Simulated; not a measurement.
# Sb4Nb2Cu, PBE: a self-consistent calculation at fixed positions

Program: an electronic-structure code (development build), plane waves with its own PAW datasets. The cell is a crystal's, with a point defect. It was generated, and needn't be a real material.

## Input

Lengths are in Å, energies in eV and positions fractional. Keys for the starting density, mixing and convergence are left out.

```yaml
crystal:
  lattice:
    - [-0.109937, 3.841346, 0.073893]
    - [5.438345, -2.075639, 0.098596]
    - [-1.238755, 1.802532, -7.532471]
  atoms:
    - { symbol: Sb, position: [0.15576, 0.269181, 0.961222] }
    - { symbol: Sb, position: [0.805633, 0.728104, 0.017639] }
    - { symbol: Nb, position: [0.8539, 0.374635, 0.699269] }
    - { symbol: Nb, position: [0.158572, 0.607593, 0.329129] }
    - { symbol: Sb, position: [0.577659, 0.836866, 0.618091] }
    - { symbol: Sb, position: [0.35286, 0.162484, 0.385208] }
    - { symbol: Cu, position: [0.907138, 0.104813, 0.248228] }
kpoints:
  mp_grid: { grid: [5, 4, 3], shift: [0.5, 0.5, 0.0] }
magnetization:
  spin_polarized: false
scf:
  occupations: { method: fermi_dirac }
  lower_state_search: "off"
hamiltonian:
  pseudopotentials: { kind: paw }
  xc: pbe
basis:
  ecutwfc: 420
```

## Result

- Free energy: -41665.2786 eV per cell, -5952.1827 eV per atom (its zero depends on the PAW datasets)
- Energy extrapolated to zero smearing: -41665.2149 eV per cell
- Valence electrons: 105
- k-points at the start of the run: 30
- Spin: not polarised

Electrons near each atom are the smooth valence density's integral over a sphere (radii in Å: Sb 1.40, Nb 1.40, Cu 1.40). The spheres may overlap, only waves up to 11 Å⁻¹ are summed, and the values aren't ionic charges.

| Atom | Electrons |
|---|---|
| Sb 1 | 13.21 |
| Sb 2 | 13.19 |
| Nb 3 | 11.17 |
| Nb 4 | 11.16 |
| Sb 5 | 13.10 |
| Sb 6 | 13.60 |
| Cu 7 | 19.51 |

Long-wave Fourier components of the smooth valence density, as its integral over the cell times exp(-iG·r), in electrons:

| h k l | d, Å | Re | Im |
|---|---|---|---|
| 0 0 1 | 7.533 | -2.50 | -15.3 |
| 0 1 0 | 5.290 | 7.99 | -11.4 |
| 0 1 -1 | 4.752 | 1.54 | 12.8 |
| 0 1 1 | 4.002 | -13.6 | -13.2 |
| 0 0 2 | 3.766 | -5.54 | 4.26 |
| 1 -1 1 | 3.595 | 23.0 | -7.33 |
| 1 -1 0 | 3.556 | 9.12 | 18.8 |
| 1 0 0 | 3.518 | 16.2 | 5.96 |
| 0 1 -2 | 3.369 | -21.5 | 14.0 |
| 1 0 1 | 3.368 | 7.82 | -7.99 |
| 1 0 -1 | 3.033 | 21.8 | 17.0 |
| 1 -1 2 | 3.002 | 29.5 | -9.85 |
| 1 -1 -1 | 2.935 | 13.8 | 7.66 |
| 0 1 2 | 2.835 | 7.90 | 8.71 |

This state isn't known to be the ground state.
